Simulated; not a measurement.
# IrPd2Si2, PBE with spin-orbit coupling: a self-consistent calculation at fixed positions

Program: an electronic-structure code (development build), plane waves with its own PAW datasets. The cell is a known structure type with other elements put in, then strained and with its atoms displaced. It was generated, and needn't be a real material.

## Input

Lengths are in Å, energies in eV and positions fractional. Keys for the starting density, mixing and convergence are left out.

```yaml
crystal:
  lattice:
    - [-0.078708, 3.957793, -0.025814]
    - [3.802767, -0.078708, 0.043823]
    - [1.808639, 1.970993, -4.597856]
  atoms:
    - { symbol: Ir, position: [0.010437, 0.005425, 0.987141], spin: 1, spin_axis: [0.34001, 0.37053, -0.86435] }
    - { symbol: Pd, position: [0.737002, 0.266104, 0.495088], spin: 1, spin_axis: [0.34001, 0.37053, -0.86435] }
    - { symbol: Pd, position: [0.268691, 0.753765, 0.49685], spin: 1, spin_axis: [0.34001, 0.37053, -0.86435] }
    - { symbol: Si, position: [0.382819, 0.363426, 0.235801] }
    - { symbol: Si, position: [0.609461, 0.593835, 0.761274] }
kpoints:
  mp_grid: { grid: [5, 5, 4], shift: [0.5, 0.0, 0.5] }
magnetization:
  noncollinear: true
  spin_orbit: true
scf:
  occupations: { method: fermi_dirac }
hamiltonian:
  pseudopotentials: { kind: paw_fr }
  xc: pbe
basis:
  ecutwfc: 420
```

## Result

- Free energy: -27188.0339 eV per cell, -5437.6068 eV per atom (its zero depends on the PAW datasets)
- Energy extrapolated to zero smearing: -27187.9982 eV per cell
- Valence electrons: 61
- k-points at the start of the run: 100
- Spin: spinor wavefunctions, with every site's spin moment under 0.01 μB

Electrons near each atom are the smooth valence density's integral over a sphere (radii in Å: Ir 1.40, Pd 1.40, Si 1.40). The spheres may overlap, only waves up to 11 Å⁻¹ are summed, and the values aren't ionic charges.

| Atom | Electrons |
|---|---|
| Ir 1 | 15.70 |
| Pd 2 | 17.99 |
| Pd 3 | 17.97 |
| Si 4 | 4.32 |
| Si 5 | 4.39 |

Long-wave Fourier components of the smooth valence density, as its integral over the cell times exp(-iG·r), in electrons:

| h k l | d, Å | Re | Im |
|---|---|---|---|
| 0 0 1 | 4.606 | -15.7 | 0.34 |
| 1 0 1 | 3.651 | 12.1 | 0.12 |
| 1 0 0 | 3.618 | 6.45 | -0.79 |
| 0 1 0 | 3.541 | 8.07 | -0.66 |
| 0 1 1 | 3.485 | 9.99 | 0.17 |
| 1 -1 0 | 2.797 | -10.8 | -1.48 |
| 1 1 1 | 2.687 | -10.8 | 1.28 |
| 1 0 2 | 2.440 | 6.27 | 0.72 |
| 1 -1 1 | 2.418 | 26.5 | 1.71 |
| 0 1 -1 | 2.415 | 8.99 | -0.89 |
| 1 0 -1 | 2.411 | 9.91 | -1.21 |
| 1 -1 -1 | 2.364 | 25.8 | -0.46 |
| 0 1 2 | 2.362 | 7.32 | 1.05 |
| 1 1 0 | 2.328 | 25.4 | -2.20 |

This state isn't known to be the ground state.
